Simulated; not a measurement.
# LaTiO3, PBE with spin-orbit coupling: a self-consistent calculation at fixed positions

Program: an electronic-structure code (development build), plane waves with its own PAW datasets. The cell is a known structure type with other elements put in, at an estimated volume. It was generated, and needn't be a real material.

## Input

Lengths are in Å, energies in eV and positions fractional. Keys for the starting density, mixing and convergence are left out.

```yaml
crystal:
  lattice:
    - [3.96783932, 0.0, 0.0]
    - [0.0, 3.96783932, 0.0]
    - [0.0, 0.0, 3.98589413]
  atoms:
    - { symbol: La, position: [0.0, 0.0, 0.0] }
    - { symbol: Ti, position: [0.5, 0.5, 0.49], spin: 1, spin_axis: [0.0, 0.0, 1.0] }
    - { symbol: O, position: [0.5, 0.5, 0.019] }
    - { symbol: O, position: [0.5, 0.0, 0.517] }
    - { symbol: O, position: [0.0, 0.5, 0.517] }
kpoints:
  mp_grid: { grid: [5, 5, 5], shift: [0.5, 0.5, 0.5] }
magnetization:
  noncollinear: true
  spin_orbit: true
scf:
  occupations: { method: fermi_dirac, width: 0.0381 }
hamiltonian:
  pseudopotentials: { kind: paw_fr }
  xc: pbe
basis:
  ecutwfc: 420
```

## Result

- Free energy: -10465.8430 eV per cell, -2093.1686 eV per atom (its zero depends on the PAW datasets)
- Energy extrapolated to zero smearing: -10465.8398 eV per cell
- Valence electrons: 41
- k-points at the start of the run: 20
- Spin: spinor wavefunctions, with every site's spin moment under 0.01 μB

Electrons near each atom are the smooth valence density's integral over a sphere (radii in Å: La 1.40, Ti 1.40, O 0.95). The spheres may overlap, only waves up to 11 Å⁻¹ are summed, and the values aren't ionic charges.

| Atom | Electrons |
|---|---|
| La 1 | 8.11 |
| Ti 2 | 12.03 |
| O 3 | 5.72 |
| O 4 | 5.72 |
| O 5 | 5.72 |

Long-wave Fourier components of the smooth valence density, as the integral over the cell of the density times exp(-iG·r), in electrons:

| h k l | d, Å | Re | Im |
|---|---|---|---|
| 0 0 1 | 3.986 | -7.99 | -0.06 |
| 0 1 0 | 3.968 | -8.02 | 0.00 |
| 1 0 0 | 3.968 | -8.02 | 0.00 |
| 0 1 1 | 2.812 | 6.18 | 0.96 |
| 0 1 -1 | 2.812 | 6.18 | -0.96 |
| 1 0 1 | 2.812 | 6.18 | 0.96 |
| 1 0 -1 | 2.812 | 6.18 | -0.96 |
| 1 1 0 | 2.806 | 6.14 | 0.00 |
| 1 -1 0 | 2.806 | 6.14 | 0.00 |
| 1 1 1 | 2.294 | 7.36 | -1.57 |
| 1 1 -1 | 2.294 | 7.36 | 1.57 |
| 1 -1 1 | 2.294 | 7.36 | -1.57 |
| 1 -1 -1 | 2.294 | 7.36 | 1.57 |
| 0 0 2 | 1.993 | 15.0 | -1.40 |

This state isn't known to be the ground state.
